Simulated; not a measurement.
# LiYbPd2, PBE +U: a self-consistent calculation at fixed positions

Program: an electronic-structure code (development build), plane waves with its own PAW datasets. The cell is a known structure type with other elements put in, at an estimated volume. It was generated, and needn't be a real material.

## Input

Lengths are in Å, energies in eV and positions fractional. Keys for the starting density, mixing and convergence are left out.

```yaml
crystal:
  lattice:
    - [1.79753771, 3.11342537, 0.0]
    - [-1.79753771, 3.11342537, 0.0]
    - [0.0, -2.07561386, 6.13594618]
  atoms:
    - { symbol: Li, position: [0.0, 0.0, 0.0] }
    - { symbol: Yb, position: [0.5, 0.5, 0.5] }
    - { symbol: Pd, position: [0.24238, 0.24238, 0.72714] }
    - { symbol: Pd, position: [0.75762, 0.75762, 0.27286] }
kpoints:
  mp_grid: { grid: [6, 6, 3], shift: [0.5, 0.5, 0.5] }
magnetization:
  spin_polarized: true
scf:
  occupations: { method: fermi_dirac }
hamiltonian:
  pseudopotentials: { kind: paw }
  xc: pbe
  hubbard:
    projectors: all-electron-ortho-atomic
    sites: [{ species: Pd, l: d, u: 3.95, j: 0.68 }]
basis:
  ecutwfc: 420
```

## Result

- Free energy: -27943.2905 eV per cell, -6985.8226 eV per atom (its zero depends on the PAW datasets)
- Energy extrapolated to zero smearing: -27943.2103 eV per cell
- Valence electrons: 63
- k-points at the start of the run: 33
- Spin: collinear, with every site's spin moment under 0.01 μB

Electrons near each atom are the smooth valence density's integral over a sphere (radii in Å: Li 1.40, Yb 1.40, Pd 1.40). The spheres may overlap, only waves up to 11 Å⁻¹ are summed, and the values aren't ionic charges.

| Atom | Electrons |
|---|---|
| Li 1 | 2.81 |
| Yb 2 | 22.70 |
| Pd 3 | 17.56 |
| Pd 4 | 17.56 |

Long-wave Fourier components of the smooth valence density, as its integral over the cell times exp(-iG·r), in electrons:

| h k l | d, Å | Re | Im |
|---|---|---|---|
| 0 0 1 | 6.136 | -23.5 | 0.00 |
| 0 1 0 | 3.070 | -13.6 | 0.00 |
| 1 0 0 | 3.070 | -13.6 | 0.00 |
| 1 1 -1 | 3.070 | -13.6 | 0.00 |
| 0 0 2 | 3.068 | -4.31 | 0.00 |
| 1 0 -1 | 2.949 | -4.90 | 0.00 |
| 0 1 -1 | 2.949 | -4.90 | 0.00 |
| 1 1 0 | 2.949 | -4.91 | 0.00 |
| 0 1 1 | 2.579 | 36.6 | 0.00 |
| 1 0 1 | 2.579 | 36.6 | 0.00 |
| 1 1 -2 | 2.579 | 36.6 | 0.00 |
| 0 1 -2 | 2.377 | -7.79 | 0.00 |
| 1 0 -2 | 2.377 | -7.79 | 0.00 |
| 1 1 1 | 2.377 | -7.79 | 0.00 |

This state isn't known to be the ground state.
